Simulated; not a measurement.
# Se2CeCs, r2SCAN: a self-consistent calculation at fixed positions

Program: an electronic-structure code (development build), plane waves with its own PAW datasets. The cell is a known structure type with other elements put in, then strained and with its atoms displaced. It was generated, and needn't be a real material.

## Input

Lengths are in Å, energies in eV and positions fractional. Keys for the starting density, mixing and convergence are left out.

```yaml
crystal:
  lattice:
    - [2.143532, 3.756177, -0.023268]
    - [-2.276432, 3.832907, -0.073119]
    - [-2.13826, 1.198421, 7.911733]
  atoms:
    - { symbol: Se, position: [0.2124, 0.529951, 0.717673] }
    - { symbol: Se, position: [0.698148, 0.51566, 0.294608] }
    - { symbol: Ce, position: [0.459958, 0.036564, 0.484724] }
    - { symbol: Cs, position: [0.975904, 0.021856, 0.984543] }
kpoints:
  mp_grid: { grid: [5, 5, 3], shift: [0.0, 0.5, 0.5] }
magnetization:
  spin_polarized: false
scf:
  occupations: { method: fermi_dirac, width: 0.1042 }
  lower_state_search: standard
hamiltonian:
  pseudopotentials: { kind: paw }
  xc: r2scan
basis:
  ecutwfc: 500
```

## Result

- Free energy: -23239.1253 eV per cell, -5809.7813 eV per atom (its zero depends on the PAW datasets)
- Energy extrapolated to zero smearing: -23238.9810 eV per cell
- Valence electrons: 53
- k-points at the start of the run: 38
- Spin: not polarised

Electrons near each atom are the smooth valence density's integral over a sphere (radii in Å: Se 1.40, Ce 1.40, Cs 1.40). The spheres may overlap, only waves up to 11 Å⁻¹ are summed, and the values aren't ionic charges.

| Atom | Electrons |
|---|---|
| Se 1 | 15.09 |
| Se 2 | 15.15 |
| Ce 3 | 9.20 |
| Cs 4 | 6.73 |

Long-wave Fourier components of the smooth valence density, as its integral over the cell times exp(-iG·r), in electrons:

| h k l | d, Å | Re | Im |
|---|---|---|---|
| 0 0 1 | 7.949 | -9.90 | 0.08 |
| 0 0 2 | 3.975 | -11.6 | 3.89 |
| 0 1 1 | 3.806 | 3.07 | -0.24 |
| 1 1 0 | 3.760 | 0.40 | 0.24 |
| 0 1 0 | 3.721 | -14.4 | 1.57 |
| 1 0 0 | 3.719 | -2.73 | -1.18 |
| 1 1 1 | 3.587 | -14.1 | -1.25 |
| 1 0 -1 | 3.580 | -12.3 | -6.21 |
| 1 1 -1 | 3.237 | 30.0 | 3.17 |
| 0 1 2 | 3.202 | 28.6 | -4.54 |
| 1 0 1 | 3.190 | 29.7 | 7.91 |
| 0 1 -1 | 3.057 | 4.82 | 0.15 |
| 1 0 -2 | 2.944 | 8.65 | 3.46 |
| 1 1 2 | 2.932 | 6.76 | 0.14 |

This state isn't known to be the ground state.
